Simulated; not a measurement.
# La2Se4V2O2, r2SCAN with spin-orbit coupling: a self-consistent calculation at fixed positions

Program: an electronic-structure code (development build), plane waves with its own PAW datasets. The cell matches entry 7042686 of the Crystallography Open Database, at 1.025 times its volume per atom.

## Input

Lengths are in Å, energies in eV and positions fractional. Keys for the starting density, mixing and convergence are left out.

```yaml
crystal:
  lattice:
    - [0.0, 3.917654, 0.0]
    - [5.904107, -1.958827, 0.0]
    - [0.028462, 0.0, -8.505626]
  atoms:
    - { symbol: La, position: [0.23032, 0.46064, 0.80207] }
    - { symbol: La, position: [0.76968, 0.53936, 0.19793] }
    - { symbol: Se, position: [0.95307, 0.90614, 0.80056] }
    - { symbol: Se, position: [0.04693, 0.09386, 0.19944] }
    - { symbol: Se, position: [0.64068, 0.28136, 0.53517] }
    - { symbol: Se, position: [0.35932, 0.71864, 0.46483] }
    - { symbol: V, position: [0.5, 0.0, 0.0] }
    - { symbol: V, position: [0.0, 0.0, 0.5] }
    - { symbol: O, position: [0.6629, 0.3258, 0.9418] }
    - { symbol: O, position: [0.3371, 0.6742, 0.0582] }
kpoints:
  mp_grid: { grid: [5, 3, 2], shift: [0.0, 0.5, 0.0] }
magnetization:
  noncollinear: true
  spin_orbit: true
scf:
  occupations: { method: fermi_dirac }
hamiltonian:
  pseudopotentials: { kind: paw_fr }
  xc: r2scan
basis:
  ecutwfc: 500
```

## Result

- Free energy: -41385.2239 eV per cell, -4138.5224 eV per atom (its zero depends on the PAW datasets)
- Energy extrapolated to zero smearing: -41385.0247 eV per cell
- Valence electrons: 124
- k-points at the start of the run: 16
- Spin: spinor wavefunctions, with every site's spin moment under 0.01 μB

Electrons near each atom are the smooth valence density's integral over a sphere (radii in Å: La 1.40, Se 1.40, V 1.40, O 0.95). The spheres may overlap, only waves up to 11 Å⁻¹ are summed, and the values aren't ionic charges.

| Atom | Electrons |
|---|---|
| La 1 | 8.14 |
| La 2 | 8.14 |
| Se 3 | 15.17 |
| Se 4 | 15.17 |
| Se 5 | 15.16 |
| Se 6 | 15.16 |
| V 7 | 12.24 |
| V 8 | 12.00 |
| O 9 | 5.73 |
| O 10 | 5.73 |

Long-wave Fourier components of the smooth valence density, as its integral over the cell times exp(-iG·r), in electrons:

| h k l | d, Å | Re | Im |
|---|---|---|---|
| 0 0 1 | 8.506 | -3.26 | 0.00 |
| 0 1 0 | 5.904 | 20.0 | 0.00 |
| 0 1 1 | 4.858 | 1.44 | 0.00 |
| 0 1 -1 | 4.843 | 5.05 | 0.00 |
| 0 0 2 | 4.253 | 20.7 | 0.00 |
| 1 0 0 | 3.718 | 4.03 | 0.00 |
| 1 -1 0 | 3.718 | 4.03 | 0.00 |
| 0 1 2 | 3.456 | -8.47 | 0.00 |
| 0 1 -2 | 3.445 | 12.8 | 0.00 |
| 1 0 1 | 3.408 | -5.03 | 0.00 |
| 1 -1 -1 | 3.408 | -5.02 | 0.00 |
| 1 0 -1 | 3.406 | 3.79 | 0.00 |
| 1 -1 1 | 3.406 | 3.79 | 0.00 |
| 0 2 0 | 2.952 | 6.32 | 0.00 |

A later search on this cell and these settings reached a state 199 meV per atom lower, so the state above isn't the ground state.
